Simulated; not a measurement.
# Pb6P2S8, PBE: a self-consistent calculation at fixed positions

Program: an electronic-structure code (development build), plane waves with its own PAW datasets. The cell is a slab in vacuum. It was generated, and needn't be a real material.

## Input

Lengths are in Å, energies in eV and positions fractional. Keys for the starting density, mixing and convergence are left out.

```yaml
crystal:
  lattice:
    - [8.058102, 0.0, 0.0]
    - [0.156441, 6.999672, 0.0]
    - [0.0, 0.0, 15.829403]
  atoms:
    - { symbol: Pb, position: [0.736515, 0.187489, 0.076507] }
    - { symbol: Pb, position: [0.739945, 0.824677, 0.285029] }
    - { symbol: Pb, position: [0.2598, 0.184181, 0.066453] }
    - { symbol: Pb, position: [0.238633, 0.841124, 0.280941] }
    - { symbol: P, position: [0.984705, 0.322709, 0.291785] }
    - { symbol: P, position: [0.505027, 0.688318, 0.074216] }
    - { symbol: Pb, position: [0.003161, 0.64784, 0.079632] }
    - { symbol: Pb, position: [0.492878, 0.352147, 0.295039] }
    - { symbol: S, position: [0.969057, 0.328308, 0.147422] }
    - { symbol: S, position: [0.476102, 0.693058, 0.360909] }
    - { symbol: S, position: [0.963766, 0.63964, 0.343412] }
    - { symbol: S, position: [0.510005, 0.387184, 0.121634] }
    - { symbol: S, position: [0.741063, 0.854724, 0.11172] }
    - { symbol: S, position: [0.754882, 0.196279, 0.334997] }
    - { symbol: S, position: [0.269108, 0.816458, 0.117271] }
    - { symbol: S, position: [0.21143, 0.183572, 0.334534] }
kpoints:
  mp_grid: { grid: [3, 3, 1], shift: [0.0, 0.0, 0.0] }
magnetization:
  spin_polarized: false
scf:
  occupations: { method: fermi_dirac }
  lower_state_search: "off"
hamiltonian:
  pseudopotentials: { kind: paw }
  xc: pbe
basis:
  ecutwfc: 420
```

## Result

- Free energy: -80161.5346 eV per cell, -5010.0959 eV per atom (its zero depends on the PAW datasets)
- Energy extrapolated to zero smearing: -80161.4253 eV per cell
- Valence electrons: 142
- k-points at the start of the run: 5
- Spin: not polarised

Electrons near each atom are the smooth valence density's integral over a sphere (radii in Å: Pb 1.40, P 1.39, S 1.32). The spheres may overlap, only waves up to 11 Å⁻¹ are summed, and the values aren't ionic charges.

| Atom | Electrons |
|---|---|
| Pb 1 | 12.29 |
| Pb 2 | 12.14 |
| Pb 3 | 11.95 |
| Pb 4 | 12.12 |
| P 5 | 4.72 |
| P 6 | 4.54 |
| Pb 7 | 12.10 |
| Pb 8 | 12.12 |
| S 9 | 5.53 |
| S 10 | 5.36 |
| S 11 | 5.37 |
| S 12 | 5.53 |
| S 13 | 5.50 |
| S 14 | 5.46 |
| S 15 | 5.50 |
| S 16 | 5.44 |

Long-wave Fourier components of the smooth valence density, as its integral over the cell times exp(-iG·r), in electrons:

| h k l | d, Å | Re | Im |
|---|---|---|---|
| 0 0 1 | 15.829 | 33.5 | -100 |
| 1 0 0 | 8.056 | -1.46 | 1.77 |
| 0 0 2 | 7.915 | -20.2 | -16.0 |
| 1 0 1 | 7.180 | 7.99 | 3.19 |
| 1 0 -1 | 7.180 | 4.30 | -2.96 |
| 0 1 0 | 7.000 | 1.20 | -0.86 |
| 0 1 1 | 6.402 | 4.58 | -8.70 |
| 0 1 -1 | 6.402 | -1.47 | -6.71 |
| 1 0 2 | 5.646 | 7.16 | -8.70 |
| 1 0 -2 | 5.646 | 4.95 | 6.70 |
| 1 1 0 | 5.343 | 0.64 | 7.72 |
| 0 0 3 | 5.277 | 35.2 | -24.3 |
| 0 1 2 | 5.243 | -7.73 | -9.71 |
| 0 1 -2 | 5.243 | 5.08 | -8.61 |

This state isn't known to be the ground state.
